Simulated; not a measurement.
# Mo3Si4, r2SCAN: a self-consistent calculation at fixed positions

Program: an electronic-structure code (development build), plane waves with its own PAW datasets. The cell is a known structure type with other elements put in, at an estimated volume. It was generated, and needn't be a real material.

## Input

Lengths are in Å, energies in eV and positions fractional. Keys for the starting density, mixing and convergence are left out.

```yaml
crystal:
  lattice:
    - [0.0, 0.0, 3.54652941]
    - [3.5873771, 0.0, 0.0]
    - [1.79368855, 7.8211074, -1.7732652]
  atoms:
    - { symbol: Mo, position: [0.1861, 0.8139, 0.3722] }
    - { symbol: Mo, position: [0.8139, 0.1861, 0.6278] }
    - { symbol: Si, position: [0.3607, 0.6393, 0.7214] }
    - { symbol: Si, position: [0.6393, 0.3607, 0.2786] }
    - { symbol: Mo, position: [0.5, 0.0, 0.0] }
    - { symbol: Si, position: [0.9351, 0.5649, 0.8702] }
    - { symbol: Si, position: [0.0649, 0.4351, 0.1298] }
kpoints:
  mp_grid: { grid: [5, 5, 3], shift: [0.5, 0.5, 0.5] }
magnetization:
  spin_polarized: false
scf:
  occupations: { method: fermi_dirac }
  lower_state_search: "off"
hamiltonian:
  pseudopotentials: { kind: paw }
  xc: r2scan
basis:
  ecutwfc: 500
```

## Result

- Free energy: -17455.4983 eV per cell, -2493.6426 eV per atom (its zero depends on the PAW datasets)
- Energy extrapolated to zero smearing: -17455.4210 eV per cell
- Valence electrons: 58
- k-points at the start of the run: 38
- Spin: not polarised

Electrons near each atom are the smooth valence density's integral over a sphere (radii in Å: Mo 1.40, Si 1.40). The spheres may overlap, only waves up to 11 Å⁻¹ are summed, and the values aren't ionic charges.

| Atom | Electrons |
|---|---|
| Mo 1 | 12.69 |
| Mo 2 | 12.69 |
| Si 3 | 4.20 |
| Si 4 | 4.20 |
| Mo 5 | 12.70 |
| Si 6 | 4.58 |
| Si 7 | 4.58 |

Long-wave Fourier components of the smooth valence density, as its integral over the cell times exp(-iG·r), in electrons:

| h k l | d, Å | Re | Im |
|---|---|---|---|
| 0 0 1 | 7.821 | -1.60 | 0.00 |
| 0 0 2 | 3.911 | 5.14 | 0.00 |
| 0 1 0 | 3.497 | 10.9 | 0.00 |
| 0 1 1 | 3.497 | 10.9 | 0.00 |
| 1 0 0 | 3.459 | -1.01 | 0.00 |
| 1 0 -1 | 3.459 | -1.01 | 0.00 |
| 0 1 2 | 2.955 | -5.54 | 0.00 |
| 0 1 -1 | 2.955 | -5.54 | 0.00 |
| 1 0 1 | 2.933 | -19.1 | 0.00 |
| 1 0 -2 | 2.933 | -19.1 | 0.00 |
| 0 0 3 | 2.607 | 15.9 | 0.00 |
| 1 1 0 | 2.522 | 6.23 | 0.00 |
| 1 -1 -1 | 2.522 | 6.23 | 0.00 |
| 1 1 -1 | 2.400 | -14.7 | 0.00 |

This state isn't known to be the ground state.
